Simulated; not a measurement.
# Cs2Ag6S4, r2SCAN: a self-consistent calculation at fixed positions

Program: an electronic-structure code (development build), plane waves with its own PAW datasets. The cell is a known structure type with other elements put in, at an estimated volume. It was generated, and needn't be a real material.

## Input

Lengths are in Å, energies in eV and positions fractional. Keys for the starting density, mixing and convergence are left out.

```yaml
crystal:
  lattice:
    - [0.0, 4.373784, 0.0]
    - [8.244302, -2.186892, 0.0]
    - [3.444465, 0.0, -8.270725]
  atoms:
    - { symbol: Cs, position: [0.1369, 0.2738, 0.9542] }
    - { symbol: Cs, position: [0.8631, 0.7262, 0.0458] }
    - { symbol: Ag, position: [0.5903, 0.1806, 0.3615] }
    - { symbol: Ag, position: [0.4097, 0.8194, 0.6385] }
    - { symbol: S, position: [0.522, 0.044, 0.7704] }
    - { symbol: S, position: [0.478, 0.956, 0.2296] }
    - { symbol: Ag, position: [0.0566, 0.1132, 0.6005] }
    - { symbol: Ag, position: [0.9434, 0.8868, 0.3995] }
    - { symbol: S, position: [0.1945, 0.389, 0.3152] }
    - { symbol: S, position: [0.8055, 0.611, 0.6848] }
    - { symbol: Ag, position: [0.6891, 0.3782, 0.5585] }
    - { symbol: Ag, position: [0.3109, 0.6218, 0.4415] }
kpoints:
  mp_grid: { grid: [4, 3, 2], shift: [0.5, 0.0, 0.5] }
magnetization:
  spin_polarized: false
scf:
  occupations: { method: fermi_dirac }
  lower_state_search: "off"
hamiltonian:
  pseudopotentials: { kind: paw }
  xc: r2scan
basis:
  ecutwfc: 500
```

## Result

- Free energy: -60624.8127 eV per cell, -5052.0677 eV per atom (its zero depends on the PAW datasets)
- Energy extrapolated to zero smearing: -60624.8122 eV per cell
- Valence electrons: 156
- k-points at the start of the run: 12
- Spin: not polarised

Electrons near each atom are the smooth valence density's integral over a sphere (radii in Å: Cs 1.40, Ag 1.40, S 1.32). The spheres may overlap, only waves up to 11 Å⁻¹ are summed, and the values aren't ionic charges.

| Atom | Electrons |
|---|---|
| Cs 1 | 6.69 |
| Cs 2 | 6.69 |
| Ag 3 | 18.02 |
| Ag 4 | 18.02 |
| S 5 | 5.29 |
| S 6 | 5.29 |
| Ag 7 | 18.04 |
| Ag 8 | 18.04 |
| S 9 | 5.24 |
| S 10 | 5.24 |
| Ag 11 | 18.02 |
| Ag 12 | 18.02 |

Long-wave Fourier components of the smooth valence density, as its integral over the cell times exp(-iG·r), in electrons:

| h k l | d, Å | Re | Im |
|---|---|---|---|
| 0 0 1 | 8.271 | -73.7 | 0.00 |
| 0 1 0 | 7.611 | 16.2 | 0.00 |
| 0 1 1 | 7.130 | -6.26 | 0.00 |
| 0 1 -1 | 4.762 | -2.86 | 0.00 |
| 0 1 2 | 4.415 | -12.2 | 0.00 |
| 1 0 0 | 4.204 | -7.33 | 0.00 |
| 1 -1 0 | 4.204 | -7.33 | 0.00 |
| 0 0 2 | 4.135 | 21.3 | 0.00 |
| 0 2 1 | 4.108 | -1.15 | 0.00 |
| 1 0 1 | 3.919 | 10.4 | 0.00 |
| 1 -1 -1 | 3.919 | 10.4 | 0.00 |
| 0 2 0 | 3.805 | -14.0 | 0.00 |
| 1 0 -1 | 3.596 | 4.23 | 0.00 |
| 1 -1 1 | 3.596 | 4.23 | 0.00 |

This state isn't known to be the ground state.
